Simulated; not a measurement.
# Na3Ba3P3, a composed functional: a self-consistent calculation at fixed positions

Program: an electronic-structure code (development build), plane waves with its own PAW datasets. The cell is a crystal's, with a point defect. It was generated, and needn't be a real material.

## Input

Lengths are in Å, energies in eV and positions fractional. Keys for the starting density, mixing and convergence are left out.

```yaml
crystal:
  lattice:
    - [3.817893, 6.836627, -0.276328]
    - [-3.83667, 6.847468, -0.161363]
    - [-0.067704, -0.14882, 4.667156]
  atoms:
    - { symbol: Na, position: [0.58941, 0.414938, 0.501373] }
    - { symbol: Ba, position: [0.409322, 0.998774, 0.501665] }
    - { symbol: Ba, position: [0.003295, 0.585593, 0.499749] }
    - { symbol: P, position: [0.332306, 0.330988, 0.003233] }
    - { symbol: P, position: [0.661343, 0.670839, 0.003302] }
    - { symbol: Na, position: [0.246255, 0.759496, 0.001614] }
    - { symbol: Ba, position: [0.761728, 0.997388, 0.999907] }
    - { symbol: Na, position: [0.991214, 0.247835, 0.9999] }
    - { symbol: P, position: [0.007417, 0.992722, 0.500552] }
kpoints:
  mp_grid: { grid: [3, 3, 4], shift: [0.0, 0.0, 0.0] }
magnetization:
  spin_polarized: false
scf:
  occupations: { method: cold, width: 0.052 }
  lower_state_search: "off"
hamiltonian:
  pseudopotentials: { kind: paw }
  xc: { exchange: r2scan, correlation: pbe }
basis:
  ecutwfc: 500
```

## Result

- Free energy: -24643.0848 eV per cell, -2738.1205 eV per atom (its zero depends on the PAW datasets)
- Energy extrapolated to zero smearing: -24643.0848 eV per cell
- Valence electrons: 72
- k-points at the start of the run: 19
- Spin: not polarised

Electrons near each atom are the smooth valence density's integral over a sphere (radii in Å: Na 1.40, Ba 1.40, P 1.39). The spheres may overlap, only waves up to 11 Å⁻¹ are summed, and the values aren't ionic charges.

| Atom | Electrons |
|---|---|
| Na 1 | 8.19 |
| Ba 2 | 7.41 |
| Ba 3 | 7.40 |
| P 4 | 4.44 |
| P 5 | 4.45 |
| Na 6 | 8.33 |
| Ba 7 | 7.52 |
| Na 8 | 8.31 |
| P 9 | 4.52 |

Long-wave Fourier components of the smooth valence density, as the integral over the cell of the density times exp(-iG·r), in electrons:

| h k l | d, Å | Re | Im |
|---|---|---|---|
| 1 1 0 | 6.832 | 4.30 | -1.20 |
| 0 1 0 | 6.688 | 2.41 | 0.17 |
| 1 0 0 | 6.664 | 3.03 | -0.30 |
| 0 0 1 | 4.659 | 5.40 | -0.07 |
| 1 1 -1 | 3.969 | 3.19 | -2.23 |
| 1 0 -1 | 3.925 | 7.18 | -2.77 |
| 1 2 0 | 3.921 | -5.54 | 1.06 |
| 2 1 0 | 3.906 | -3.32 | -2.37 |
| 0 1 -1 | 3.832 | 5.18 | 1.02 |
| 1 -1 0 | 3.826 | -3.42 | -0.13 |
| 0 1 1 | 3.813 | 5.41 | 1.20 |
| 1 1 1 | 3.739 | 3.14 | -2.43 |
| 1 0 1 | 3.720 | 7.31 | -3.17 |
| 2 2 0 | 3.416 | 6.53 | -1.34 |

This state isn't known to be the ground state.
